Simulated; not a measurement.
# In2Sb4S8Br2, a composed functional: a self-consistent calculation at fixed positions

Program: an electronic-structure code (development build), plane waves with its own PAW datasets. The cell is a slab in vacuum. It was generated, and needn't be a real material.

## Input

Lengths are in Å, energies in eV and positions fractional. Keys for the starting density, mixing and convergence are left out.

```yaml
crystal:
  lattice:
    - [10.325984, 0.0, 0.0]
    - [-4.479204, 10.291369, 0.0]
    - [0.0, 0.0, 11.577127]
  atoms:
    - { symbol: In, position: [0.06016, 0.46165, 0.234779] }
    - { symbol: In, position: [0.898897, 0.57291, 0.021143] }
    - { symbol: Sb, position: [0.25964, 0.208827, 0.143563] }
    - { symbol: Sb, position: [0.685757, 0.811192, 0.113148] }
    - { symbol: Sb, position: [0.281001, 0.883794, 0.008477] }
    - { symbol: Sb, position: [0.660797, 0.128347, 0.220496] }
    - { symbol: S, position: [0.051379, 0.687532, 0.1679] }
    - { symbol: S, position: [0.941088, 0.376446, 0.064351] }
    - { symbol: S, position: [0.482848, 0.876531, 0.21189] }
    - { symbol: S, position: [0.474183, 0.11664, 0.046737] }
    - { symbol: S, position: [0.130017, 0.999006, 0.156642] }
    - { symbol: S, position: [0.788638, 0.023345, 0.096656] }
    - { symbol: S, position: [0.122857, 0.277956, 0.278954] }
    - { symbol: S, position: [0.807359, 0.848042, 0.290274] }
    - { symbol: Br, position: [0.31375, 0.539675, 0.092537] }
    - { symbol: Br, position: [0.65324, 0.481616, 0.158631] }
kpoints:
  mp_grid: { grid: [2, 2, 1], shift: [0.5, 0.0, 0.0] }
magnetization:
  spin_polarized: false
scf:
  occupations: { method: fermi_dirac, width: 0.1295 }
  lower_state_search: "off"
hamiltonian:
  pseudopotentials: { kind: paw }
  xc:
    exchange: { pbe: { weight: 1.0, kappa: 0.533, mu: 0.2608 } }
    correlation: pbesol
basis:
  ecutwfc: 420
```

## Result

- Free energy: -50204.6792 eV per cell, -3137.7924 eV per atom (its zero depends on the PAW datasets)
- Energy extrapolated to zero smearing: -50204.4032 eV per cell
- Valence electrons: 148
- k-points at the start of the run: 2
- Spin: not polarised

Electrons near each atom are the smooth valence density's integral over a sphere (radii in Å: In 1.40, Sb 1.40, S 1.32, Br 1.40). The spheres may overlap, only waves up to 11 Å⁻¹ are summed, and the values aren't ionic charges.

| Atom | Electrons |
|---|---|
| In 1 | 11.48 |
| In 2 | 11.48 |
| Sb 3 | 13.12 |
| Sb 4 | 13.23 |
| Sb 5 | 12.73 |
| Sb 6 | 12.82 |
| S 7 | 5.21 |
| S 8 | 5.29 |
| S 9 | 5.06 |
| S 10 | 5.13 |
| S 11 | 5.29 |
| S 12 | 5.42 |
| S 13 | 5.25 |
| S 14 | 5.10 |
| Br 15 | 5.97 |
| Br 16 | 5.97 |

Long-wave Fourier components of the smooth valence density, as its integral over the cell times exp(-iG·r), in electrons:

| h k l | d, Å | Re | Im |
|---|---|---|---|
| 0 0 1 | 11.577 | 79.3 | -92.1 |
| 0 1 0 | 10.291 | 8.76 | 1.68 |
| 1 0 0 | 9.468 | 8.74 | 0.55 |
| 1 -1 0 | 8.978 | -16.4 | 1.69 |
| 0 1 1 | 7.692 | -4.14 | 4.12 |
| 0 1 -1 | 7.692 | 13.2 | 15.3 |
| 1 0 1 | 7.329 | 5.65 | -9.47 |
| 1 0 -1 | 7.329 | -4.48 | 1.48 |
| 1 -1 1 | 7.095 | 2.03 | -9.23 |
| 1 -1 -1 | 7.095 | -25.4 | -15.3 |
| 1 1 0 | 5.894 | -40.6 | -0.07 |
| 0 0 2 | 5.789 | -8.69 | -63.2 |
| 1 -2 0 | 5.544 | 2.83 | 1.80 |
| 1 1 1 | 5.252 | -8.93 | 19.5 |

This state isn't known to be the ground state.
